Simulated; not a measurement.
# F6AsK, a composed functional: a self-consistent calculation at fixed positions

Program: an electronic-structure code (development build), plane waves with its own PAW datasets. The cell is strained, with displaced atoms. It was generated, and needn't be a real material.

## Input

Lengths are in Å, energies in eV and positions fractional. Keys for the starting density, mixing and convergence are left out.

```yaml
crystal:
  lattice:
    - [3.663382, 2.103569, 2.451777]
    - [-3.719452, 2.152992, 2.493749]
    - [0.014766, -4.262498, 2.477988]
  atoms:
    - { symbol: F, position: [0.268474, 0.265342, 0.92279] }
    - { symbol: F, position: [0.916704, 0.273696, 0.264068] }
    - { symbol: F, position: [0.275277, 0.919637, 0.26951] }
    - { symbol: F, position: [0.729936, 0.735378, 0.082253] }
    - { symbol: F, position: [0.085459, 0.733611, 0.733362] }
    - { symbol: F, position: [0.729023, 0.080893, 0.730598] }
    - { symbol: As, position: [0.001084, 0.000664, 0.00026] }
    - { symbol: K, position: [0.501523, 0.497968, 0.506578] }
kpoints:
  mp_grid: { grid: [2, 2, 2], shift: [0, 0, 0] }
magnetization:
  spin_polarized: false
scf:
  occupations: { method: fermi_dirac }
hamiltonian:
  pseudopotentials: { kind: paw }
  xc:
    exchange: pbe
    correlation: pbe
    exx: { coeff: 0.369, omega: 0.141 }
basis:
  ecutwfc: 420
```

## Result

The hybrid ran on the mesh above. Its free energy and density were then corrected to a 4×4×4 mesh, by adding the change that a PBE run showed between the two meshes.

- Free energy: -11246.7727 eV per cell, -1405.8466 eV per atom (its zero depends on the PAW datasets)
- Valence electrons: 66
- k-points at the start of the run: 8
- Spin: not polarised

Electrons near each atom are the smooth valence density's integral over a sphere (radii in Å: F 0.96, As 1.40, K 1.40). The spheres may overlap, only waves up to 11 Å⁻¹ are summed, and the values aren't ionic charges.

| Atom | Electrons |
|---|---|
| F 1 | 6.73 |
| F 2 | 6.71 |
| F 3 | 6.71 |
| F 4 | 6.71 |
| F 5 | 6.72 |
| F 6 | 6.71 |
| As 7 | 15.19 |
| K 8 | 7.80 |

Long-wave Fourier components of the smooth valence density, as its integral over the cell times exp(-iG·r), in electrons:

| h k l | d, Å | Re | Im |
|---|---|---|---|
| 0 1 0 | 4.882 | 13.6 | -0.12 |
| 0 0 1 | 4.847 | 13.6 | 0.07 |
| 1 0 0 | 4.803 | 12.8 | -0.07 |
| 0 1 -1 | 3.711 | 14.9 | -0.16 |
| 1 -1 0 | 3.691 | 14.0 | -0.10 |
| 1 0 -1 | 3.669 | 14.6 | -0.06 |
| 0 1 1 | 3.220 | 13.0 | -0.14 |
| 1 1 0 | 3.207 | 12.7 | -0.32 |
| 1 0 1 | 3.202 | 13.3 | -0.25 |
| 1 -1 1 | 2.941 | 15.5 | 0.51 |
| 1 1 -1 | 2.933 | 15.3 | -0.96 |
| 1 -1 -1 | 2.933 | 15.2 | -0.06 |
| 1 1 1 | 2.474 | -23.6 | 0.52 |
| 0 2 0 | 2.441 | -1.22 | 0.48 |

This state isn't known to be the ground state.
